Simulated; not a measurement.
# Bi2Fe2O6, PBE: a self-consistent calculation at fixed positions

Program: an electronic-structure code (development build), plane waves with its own PAW datasets. The cell matches entry 2102917 of the Crystallography Open Database, at 0.996 times its volume per atom.

## Input

Lengths are in Å, energies in eV and positions fractional. Keys for the starting density, mixing and convergence are left out.

```yaml
crystal:
  lattice:
    - [2.80158189, 1.61749396, 4.65012787]
    - [-2.80158189, 1.61749396, 4.65012787]
    - [0.0, -3.23497793, 4.65012787]
  atoms:
    - { symbol: Bi, position: [0.0, 0.0, 0.0] }
    - { symbol: Bi, position: [0.5, 0.5, 0.5] }
    - { symbol: Fe, position: [0.22236, 0.22236, 0.22236] }
    - { symbol: Fe, position: [0.72236, 0.72236, 0.72236] }
    - { symbol: O, position: [0.40324, 0.52224, 0.93754] }
    - { symbol: O, position: [0.93754, 0.40324, 0.52224] }
    - { symbol: O, position: [0.52224, 0.93754, 0.40324] }
    - { symbol: O, position: [0.43754, 0.02224, 0.90324] }
    - { symbol: O, position: [0.02224, 0.90324, 0.43754] }
    - { symbol: O, position: [0.90324, 0.43754, 0.02224] }
kpoints:
  mp_grid: { grid: [4, 4, 4], shift: [0.0, 0.0, 0.0] }
magnetization:
  spin_polarized: true
scf:
  occupations: { method: methfessel_paxton, width: 0.0113 }
  lower_state_search: standard
hamiltonian:
  pseudopotentials: { kind: paw }
  xc: pbe
basis:
  ecutwfc: 420
```

## Result

- Free energy: -37155.9497 eV per cell, -3715.5950 eV per atom (its zero depends on the PAW datasets)
- Energy extrapolated to zero smearing: -37155.9497 eV per cell
- Valence electrons: 98
- k-points at the start of the run: 36 (the crystal's symmetry wasn't imposed)
- Spin: collinear
- Total spin moment of the cell: about 0.0 μB

Electrons near each atom are the smooth valence density's integral over a sphere (radii in Å: Bi 1.40, Fe 1.40, O 0.95). The spheres may overlap, only waves up to 11 Å⁻¹ are summed, and the values aren't ionic charges. The spin moments are the program's own, from other spheres that don't overlap.

| Atom | Electrons | Spin moment, μB |
|---|---|---|
| Bi 1 | 12.61 | 0.00 |
| Bi 2 | 12.61 | 0.00 |
| Fe 3 | 15.89 | -3.48 |
| Fe 4 | 15.89 | 3.48 |
| O 5 | 5.65 | -0.07 |
| O 6 | 5.65 | -0.07 |
| O 7 | 5.65 | -0.07 |
| O 8 | 5.65 | 0.07 |
| O 9 | 5.65 | 0.07 |
| O 10 | 5.65 | 0.07 |

Long-wave Fourier components of the smooth valence density, as its integral over the cell times exp(-iG·r), in electrons:

| h k l | d, Å | Re | Im |
|---|---|---|---|
| 0 1 1 | 3.983 | -10.5 | -15.3 |
| 1 0 1 | 3.983 | -10.5 | -15.3 |
| 1 1 0 | 3.983 | -10.5 | -15.3 |
| 1 2 1 | 2.832 | 26.7 | 7.94 |
| 2 1 1 | 2.832 | 26.7 | 7.94 |
| 1 1 2 | 2.832 | 26.7 | 7.94 |
| 1 -1 0 | 2.802 | 26.6 | 0.00 |
| 0 1 -1 | 2.802 | 26.6 | 0.00 |
| 1 0 -1 | 2.802 | 26.6 | 0.00 |
| 0 2 1 | 2.400 | 8.02 | -6.83 |
| 2 0 1 | 2.400 | -8.02 | 6.83 |
| 1 2 0 | 2.400 | -8.02 | 6.83 |
| 2 1 0 | 2.400 | 8.02 | -6.83 |
| 0 1 2 | 2.400 | -8.02 | 6.83 |

This state isn't known to be the ground state.
